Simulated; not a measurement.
# O4IPrBi2, LDA +U: a self-consistent calculation at fixed positions

Program: an electronic-structure code (development build), plane waves with its own PAW datasets. The cell is strained, with displaced atoms. It was generated, and needn't be a real material. It carries a charge of +1 e.

## Input

Lengths are in Å, energies in eV and positions fractional. Keys for the starting density, mixing and convergence are left out.

```yaml
crystal:
  lattice:
    - [3.961167, 0.102675, 0.086116]
    - [0.102675, 4.00239, -0.090597]
    - [0.208705, -0.219565, 9.86163]
  atoms:
    - { symbol: O, position: [0.505051, 0.956238, 0.84337], spin: 0.0 }
    - { symbol: O, position: [0.97026, 0.480368, 0.844657], spin: 0.0 }
    - { symbol: O, position: [0.511725, 0.962046, 0.141102], spin: 0.0 }
    - { symbol: O, position: [0.968742, 0.495618, 0.131485], spin: 0.0 }
    - { symbol: I, position: [0.059671, 0.017592, 0.504305], spin: 0.0 }
    - { symbol: Pr, position: [0.00539, 0.011511, 0.017985], spin: 2.0 }
    - { symbol: Bi, position: [0.505013, 0.484315, 0.75341], spin: 0.0 }
    - { symbol: Bi, position: [0.535339, 0.480766, 0.262112], spin: 0.0 }
kpoints:
  mp_grid: { grid: [5, 5, 2], shift: [0.0, 0.0, 0.0] }
magnetization:
  spin_polarized: true
scf:
  occupations: { method: cold, width: 0.1523 }
hamiltonian:
  pseudopotentials: { kind: paw }
  xc: lda
  hubbard:
    projectors: all-electron-ortho-atomic
    sites: [{ species: Pr, l: f, u_eff: 7.02 }]
total_charge: 1
basis:
  ecutwfc: 420
```

## Result

- Free energy: -40512.1211 eV per cell, -5064.0151 eV per atom (its zero depends on the PAW datasets)
- Energy extrapolated to zero smearing: -40512.1229 eV per cell
- Valence electrons: 83
- k-points at the start of the run: 26
- Spin: collinear
- Total spin moment of the cell: about 1.3 μB

Electrons near each atom are the smooth valence density's integral over a sphere (radii in Å: O 0.95, I 1.40, Pr 1.40, Bi 1.40). The spheres may overlap, only waves up to 11 Å⁻¹ are summed, and the values aren't ionic charges. The spin moments are the program's own, from other spheres that don't overlap.

| Atom | Electrons | Spin moment, μB |
|---|---|---|
| O 1 | 5.61 | -0.17 |
| O 2 | 5.60 | -0.17 |
| O 3 | 5.63 | -0.03 |
| O 4 | 5.68 | -0.03 |
| I 5 | 14.93 | -0.15 |
| Pr 6 | 10.44 | 1.81 |
| Bi 7 | 12.81 | -0.02 |
| Bi 8 | 12.61 | 0.00 |

Eigenvalues of the Hubbard occupation matrices (spin up; spin down):

- Pr 6 4f: 0.01 0.01 0.01 0.01 0.03 0.97 0.99; 0.00 0.01 0.01 0.01 0.01 0.01 0.02

Long-wave Fourier components of the smooth valence density, as the integral over the cell of the density times exp(-iG·r), in electrons:

| h k l | d, Å | Re | Im |
|---|---|---|---|
| 0 0 1 | 9.847 | 9.14 | 0.06 |
| 0 0 2 | 4.923 | -5.61 | -1.30 |
| 0 1 0 | 3.995 | 0.06 | -2.27 |
| 1 0 0 | 3.954 | -0.48 | 0.18 |
| 0 1 -1 | 3.764 | -4.38 | 2.70 |
| 1 0 1 | 3.728 | -1.11 | 4.92 |
| 0 1 1 | 3.643 | -4.39 | 1.23 |
| 1 0 -1 | 3.614 | -4.95 | 5.95 |
| 0 0 3 | 3.282 | -20.6 | -4.74 |
| 0 1 -2 | 3.175 | 31.8 | 3.18 |
| 1 0 2 | 3.152 | 32.2 | -9.98 |
| 0 1 2 | 3.034 | 31.0 | -3.48 |
| 1 0 -2 | 3.018 | 31.2 | -3.00 |
| 1 1 0 | 2.888 | 11.8 | -9.43 |

This state isn't known to be the ground state. An open f shell has many self-consistent states, and a run often ends in a higher one.
